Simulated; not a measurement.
# Sr6Ge4N3, PBE: a self-consistent calculation at fixed positions

Program: an electronic-structure code (development build), plane waves with its own PAW datasets. The cell is a crystal's, with a point defect. It was generated, and needn't be a real material.

## Input

Lengths are in Å, energies in eV and positions fractional. Keys for the starting density, mixing and convergence are left out.

```yaml
crystal:
  lattice:
    - [9.208193, -0.055902, -0.126522]
    - [-0.024033, 3.929837, -0.008477]
    - [-3.876397, 0.003304, 9.068898]
  atoms:
    - { symbol: Sr, position: [0.313065, 0.259745, 0.946274] }
    - { symbol: Sr, position: [0.686662, 0.74491, 0.044051] }
    - { symbol: Sr, position: [0.528727, 0.258936, 0.663136] }
    - { symbol: Sr, position: [0.468584, 0.786385, 0.323122] }
    - { symbol: Sr, position: [0.120339, 0.257357, 0.35166] }
    - { symbol: Sr, position: [0.879142, 0.715802, 0.651813] }
    - { symbol: Ge, position: [0.760075, 0.245629, 0.362397] }
    - { symbol: Ge, position: [0.248785, 0.754025, 0.643489] }
    - { symbol: Ge, position: [0.913114, 0.231183, 0.93559] }
    - { symbol: Ge, position: [0.055497, 0.772473, 0.053561] }
    - { symbol: "N", position: [0.310372, 0.756617, 0.49212] }
    - { symbol: "N", position: [0.571166, 0.224537, 0.188454] }
    - { symbol: "N", position: [0.420104, 0.732327, 0.829179] }
kpoints:
  mp_grid: { grid: [2, 5, 2], shift: [0.0, 0.5, 0.5] }
magnetization:
  spin_polarized: false
scf:
  occupations: { method: fermi_dirac }
  lower_state_search: "off"
hamiltonian:
  pseudopotentials: { kind: paw }
  xc: pbe
basis:
  ecutwfc: 420
```

## Result

- Free energy: -39604.1223 eV per cell, -3046.4709 eV per atom (its zero depends on the PAW datasets)
- Energy extrapolated to zero smearing: -39604.0545 eV per cell
- Valence electrons: 131
- k-points at the start of the run: 10
- Spin: not polarised

Electrons near each atom are the smooth valence density's integral over a sphere (radii in Å: Sr 1.40, Ge 1.40, N 1.02). The spheres may overlap, only waves up to 11 Å⁻¹ are summed, and the values aren't ionic charges.

| Atom | Electrons |
|---|---|
| Sr 1 | 8.08 |
| Sr 2 | 8.06 |
| Sr 3 | 8.07 |
| Sr 4 | 8.12 |
| Sr 5 | 8.05 |
| Sr 6 | 8.03 |
| Ge 7 | 13.09 |
| Ge 8 | 13.66 |
| Ge 9 | 13.09 |
| Ge 10 | 13.05 |
| N 11 | 4.86 |
| N 12 | 4.74 |
| N 13 | 4.78 |

Long-wave Fourier components of the smooth valence density, as its integral over the cell times exp(-iG·r), in electrons:

| h k l | d, Å | Re | Im |
|---|---|---|---|
| 0 0 1 | 9.015 | 5.19 | 0.91 |
| 1 0 0 | 8.417 | 3.02 | -2.49 |
| 1 0 -1 | 7.974 | 1.66 | 5.57 |
| 1 0 1 | 5.191 | 25.2 | 5.90 |
| 1 0 -2 | 4.882 | 26.8 | -2.67 |
| 2 0 -1 | 4.594 | 39.2 | 1.19 |
| 0 0 2 | 4.507 | 11.4 | 2.68 |
| 2 0 0 | 4.208 | -3.07 | 7.42 |
| 2 0 -2 | 3.987 | 11.1 | 6.32 |
| 0 1 0 | 3.930 | 2.76 | 3.89 |
| 0 1 -1 | 3.608 | 13.2 | 1.01 |
| 0 1 1 | 3.596 | -9.18 | -5.45 |
| 1 -1 0 | 3.579 | -21.4 | 0.80 |
| 1 1 0 | 3.543 | 22.3 | -1.39 |

This state isn't known to be the ground state.
